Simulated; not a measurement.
# KSrS2, r2SCAN: a self-consistent calculation at fixed positions

Program: an electronic-structure code (development build), plane waves with its own PAW datasets. The cell is a known structure type with other elements put in, then strained and with its atoms displaced. It was generated, and needn't be a real material.

## Input

Lengths are in Å, energies in eV and positions fractional. Keys for the starting density, mixing and convergence are left out.

```yaml
crystal:
  lattice:
    - [2.052764, 3.483215, -0.095798]
    - [-2.061146, 3.488055, -0.014174]
    - [-2.206084, 1.049379, 7.106059]
  atoms:
    - { symbol: K, position: [0.953197, 0.048078, 0.996367] }
    - { symbol: Sr, position: [0.480624, 0.007993, 0.520393] }
    - { symbol: S, position: [0.279369, 0.53163, 0.714041] }
    - { symbol: S, position: [0.776211, 0.452273, 0.30828] }
kpoints:
  mp_grid: { grid: [5, 5, 3], shift: [0.5, 0.5, 0.0] }
magnetization:
  spin_polarized: false
scf:
  occupations: { method: fermi_dirac }
  lower_state_search: "off"
hamiltonian:
  pseudopotentials: { kind: paw }
  xc: r2scan
basis:
  ecutwfc: 500
```

## Result

- Free energy: -6914.2089 eV per cell, -1728.5522 eV per atom (its zero depends on the PAW datasets)
- Energy extrapolated to zero smearing: -6914.1328 eV per cell
- Valence electrons: 31
- k-points at the start of the run: 38
- Spin: not polarised

Electrons near each atom are the smooth valence density's integral over a sphere (radii in Å: K 1.40, Sr 1.40, S 1.32). The spheres may overlap, only waves up to 11 Å⁻¹ are summed, and the values aren't ionic charges.

| Atom | Electrons |
|---|---|
| K 1 | 7.89 |
| Sr 2 | 8.28 |
| S 3 | 5.39 |
| S 4 | 5.29 |

Long-wave Fourier components of the smooth valence density, as its integral over the cell times exp(-iG·r), in electrons:

| h k l | d, Å | Re | Im |
|---|---|---|---|
| 0 0 1 | 7.077 | -3.60 | 1.47 |
| 0 0 2 | 3.538 | 5.48 | -0.37 |
| 0 1 1 | 3.509 | 0.42 | -0.65 |
| 1 0 0 | 3.459 | -0.02 | 0.95 |
| 1 1 0 | 3.456 | 2.00 | -0.62 |
| 1 0 -1 | 3.407 | 4.42 | 3.49 |
| 0 1 0 | 3.345 | 4.39 | -2.22 |
| 1 1 1 | 3.280 | 4.56 | 0.98 |
| 0 1 2 | 2.975 | 14.2 | -3.10 |
| 1 1 -1 | 2.957 | 13.9 | 0.49 |
| 1 0 1 | 2.875 | 13.7 | 0.29 |
| 1 0 -2 | 2.788 | 3.22 | -0.50 |
| 0 1 -1 | 2.697 | 2.48 | -1.46 |
| 1 1 2 | 2.652 | 1.86 | 0.51 |

This state isn't known to be the ground state.
